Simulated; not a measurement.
# Cr2O4H2, RPBE with spin-orbit coupling: a self-consistent calculation at fixed positions

Program: an electronic-structure code (development build), plane waves with its own PAW datasets. The cell matches entry 9012135 of the Crystallography Open Database, at 1.020 times its volume per atom.

## Input

Lengths are in Å, energies in eV and positions fractional. Keys for the starting density, mixing and convergence are left out.

```yaml
crystal:
  lattice:
    - [1.49953058, 0.86575114, 4.48668208]
    - [-1.49953058, 0.86575114, 4.48668208]
    - [0.0, -3.46302468, 8.97336416]
  atoms:
    - { symbol: Cr, position: [0.0, 0.0, 0.0], spin: 3, spin_axis: [0.0, -0.36004, 0.93294] }
    - { symbol: Cr, position: [0.0, 0.0, 0.5], spin: -3, spin_axis: [0.0, -0.36004, 0.93294] }
    - { symbol: O, position: [0.6075, 0.6075, 0.30375] }
    - { symbol: O, position: [0.6075, 0.6075, 0.80375] }
    - { symbol: O, position: [0.4246, 0.4246, 0.2123] }
    - { symbol: O, position: [0.4246, 0.4246, 0.7123] }
    - { symbol: H, position: [0.4903, 0.4903, 0.24515] }
    - { symbol: H, position: [0.4903, 0.4903, 0.74515] }
kpoints:
  mp_grid: { grid: [7, 7, 4], shift: [0.5, 0.5, 0.5] }
magnetization:
  noncollinear: true
  spin_orbit: true
scf:
  occupations: { method: fermi_dirac }
hamiltonian:
  pseudopotentials: { kind: paw_fr }
  xc: rpbe
basis:
  ecutwfc: 420
```

## Result

- Free energy: -9075.1700 eV per cell, -1134.3963 eV per atom (its zero depends on the PAW datasets)
- Energy extrapolated to zero smearing: -9075.1699 eV per cell
- Valence electrons: 54
- k-points at the start of the run: 56
- Spin: spinor wavefunctions
- Total spin moment of the cell: about (0.0, 0.0, 0.0) μB

Electrons near each atom are the smooth valence density's integral over a sphere (radii in Å: Cr 1.40, O 0.95, H 0.66). The spheres may overlap, only waves up to 11 Å⁻¹ are summed, and the values aren't ionic charges. The spin moments are the program's own, under a smooth weight round each atom that overlaps its neighbours', so an atom can show some of a neighbour's spin and they needn't add up to the total.

| Atom | Electrons | Spin moment (x, y, z), μB |
|---|---|---|
| Cr 1 | 14.09 | 0.00, -0.26, 2.46 |
| Cr 2 | 14.09 | 0.00, 0.26, -2.46 |
| O 3 | 5.82 | 0.00, 0.02, -0.16 |
| O 4 | 5.82 | 0.00, -0.02, 0.16 |
| O 5 | 5.98 | 0.00, -0.01, 0.07 |
| O 6 | 5.98 | 0.00, 0.01, -0.07 |
| H 7 | 1.33 | 0.00, 0.00, 0.00 |
| H 8 | 1.33 | 0.00, 0.00, 0.00 |

Long-wave Fourier components of the smooth valence density, as the integral over the cell of the density times exp(-iG·r), in electrons:

| h k l | d, Å | Re | Im |
|---|---|---|---|
| 1 1 2 | 4.487 | 24.3 | -1.30 |
| 0 0 2 | 2.550 | 2.37 | 1.34 |
| 0 1 0 | 2.550 | 2.36 | 1.33 |
| 1 0 0 | 2.550 | 2.36 | 1.33 |
| 0 1 2 | 2.423 | 22.9 | -1.16 |
| 1 0 2 | 2.423 | 22.9 | -1.16 |
| 1 1 0 | 2.423 | 22.9 | -1.16 |
| 2 2 4 | 2.243 | 4.47 | 7.99 |
| 1 1 4 | 2.056 | 6.67 | 3.58 |
| 1 2 2 | 2.056 | 6.67 | 3.59 |
| 2 1 2 | 2.056 | 6.67 | 3.59 |
| 1 2 4 | 1.869 | 21.0 | -5.42 |
| 2 1 4 | 1.869 | 21.0 | -5.42 |
| 2 2 2 | 1.869 | 21.0 | -5.41 |

This state isn't known to be the ground state.
